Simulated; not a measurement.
# Zn2Ge2, r2SCAN: a self-consistent calculation at fixed positions

Program: an electronic-structure code (development build), plane waves with its own PAW datasets. The cell is a known structure type with other elements put in, at an estimated volume. It was generated, and needn't be a real material.

## Input

Lengths are in Å, energies in eV and positions fractional. Keys for the starting density, mixing and convergence are left out.

```yaml
crystal:
  lattice:
    - [4.228763, 0.0, 0.0]
    - [0.0, 4.228763, 0.0]
    - [0.0, 0.0, 3.451083]
  atoms:
    - { symbol: Zn, position: [0.0, 0.5, 0.5] }
    - { symbol: Zn, position: [0.5, 0.0, 0.5] }
    - { symbol: Ge, position: [0.0, 0.0, 0.0] }
    - { symbol: Ge, position: [0.5, 0.5, 0.0] }
kpoints:
  mp_grid: { grid: [4, 4, 5], shift: [0.5, 0.5, 0.0] }
magnetization:
  spin_polarized: false
scf:
  occupations: { method: fermi_dirac }
  lower_state_search: "off"
hamiltonian:
  pseudopotentials: { kind: paw }
  xc: r2scan
basis:
  ecutwfc: 500
```

## Result

- Free energy: -15255.4465 eV per cell, -3813.8616 eV per atom (its zero depends on the PAW datasets)
- Energy extrapolated to zero smearing: -15255.4168 eV per cell
- Valence electrons: 52
- k-points at the start of the run: 9
- Spin: not polarised

Electrons near each atom are the smooth valence density's integral over a sphere (radii in Å: Zn 1.40, Ge 1.40). The spheres may overlap, only waves up to 11 Å⁻¹ are summed, and the values aren't ionic charges.

| Atom | Electrons |
|---|---|
| Zn 1 | 11.31 |
| Zn 2 | 11.31 |
| Ge 3 | 12.93 |
| Ge 4 | 12.93 |

Long-wave Fourier components of the smooth valence density, as its integral over the cell times exp(-iG·r), in electrons:

| h k l | d, Å | Re | Im |
|---|---|---|---|
| 0 0 1 | 3.451 | 2.68 | 0.00 |
| 1 1 0 | 2.990 | 2.51 | 0.00 |
| 1 -1 0 | 2.990 | 2.51 | 0.00 |
| 1 1 1 | 2.260 | 30.0 | 0.00 |
| 1 1 -1 | 2.260 | 30.0 | 0.00 |
| 1 -1 1 | 2.260 | 30.0 | 0.00 |
| 1 -1 -1 | 2.260 | 30.0 | 0.00 |
| 0 2 0 | 2.114 | 28.5 | 0.00 |
| 2 0 0 | 2.114 | 28.5 | 0.00 |
| 0 2 1 | 1.803 | 1.65 | 0.00 |
| 0 2 -1 | 1.803 | 1.65 | 0.00 |
| 2 0 1 | 1.803 | 1.65 | 0.00 |
| 2 0 -1 | 1.803 | 1.65 | 0.00 |
| 0 0 2 | 1.726 | 24.0 | 0.00 |

This state isn't known to be the ground state.
